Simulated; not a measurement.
# LuCo2Si2, PBE with spin-orbit coupling: a self-consistent calculation at fixed positions

Program: an electronic-structure code (development build), plane waves with its own PAW datasets. The cell is a known structure type with other elements put in, at an estimated volume. It was generated, and needn't be a real material.

## Input

Lengths are in Å, energies in eV and positions fractional. Keys for the starting density, mixing and convergence are left out.

```yaml
crystal:
  lattice:
    - [0.0, 4.072791, 0.0]
    - [4.072791, 0.0, 0.0]
    - [2.036395, 2.036395, -4.639196]
  atoms:
    - { symbol: Lu, position: [0.0, 0.0, 0.0] }
    - { symbol: Co, position: [0.75, 0.25, 0.5], spin: 3, spin_axis: [0.37294, 0.37294, -0.84961] }
    - { symbol: Co, position: [0.25, 0.75, 0.5], spin: 3, spin_axis: [0.37294, 0.37294, -0.84961] }
    - { symbol: Si, position: [0.278, 0.278, 0.444] }
    - { symbol: Si, position: [0.722, 0.722, 0.556] }
kpoints:
  mp_grid: { grid: [5, 5, 4], shift: [0.5, 0.5, 0.0] }
magnetization:
  noncollinear: true
  spin_orbit: true
scf:
  occupations: { method: fermi_dirac }
hamiltonian:
  pseudopotentials: { kind: paw_fr }
  xc: pbe
basis:
  ecutwfc: 420
```

## Result

- Free energy: -26272.7074 eV per cell, -5254.5415 eV per atom (its zero depends on the PAW datasets)
- Energy extrapolated to zero smearing: -26272.6494 eV per cell
- Valence electrons: 67
- k-points at the start of the run: 33
- Spin: spinor wavefunctions, with every site's spin moment under 0.01 μB

Electrons near each atom are the smooth valence density's integral over a sphere (radii in Å: Lu 1.40, Co 1.39, Si 1.40). The spheres may overlap, only waves up to 11 Å⁻¹ are summed, and the values aren't ionic charges.

| Atom | Electrons |
|---|---|
| Lu 1 | 22.94 |
| Co 2 | 17.80 |
| Co 3 | 17.80 |
| Si 4 | 4.74 |
| Si 5 | 4.74 |

Long-wave Fourier components of the smooth valence density, as its integral over the cell times exp(-iG·r), in electrons:

| h k l | d, Å | Re | Im |
|---|---|---|---|
| 0 0 1 | 4.639 | -13.5 | 0.00 |
| 0 1 0 | 3.729 | 18.6 | 0.00 |
| 1 0 0 | 3.729 | 18.6 | 0.00 |
| 0 1 1 | 3.729 | 18.6 | 0.00 |
| 1 0 1 | 3.729 | 18.6 | 0.00 |
| 1 -1 0 | 2.880 | -6.18 | 0.00 |
| 1 1 1 | 2.880 | -6.18 | 0.00 |
| 0 1 -1 | 2.463 | 15.4 | 0.00 |
| 1 0 -1 | 2.463 | 15.4 | 0.00 |
| 0 1 2 | 2.463 | 15.4 | 0.00 |
| 1 0 2 | 2.463 | 15.4 | 0.00 |
| 1 1 0 | 2.447 | 36.5 | 0.00 |
| 1 -1 1 | 2.447 | 36.5 | 0.00 |
| 1 -1 -1 | 2.447 | 36.5 | 0.00 |

This state isn't known to be the ground state.
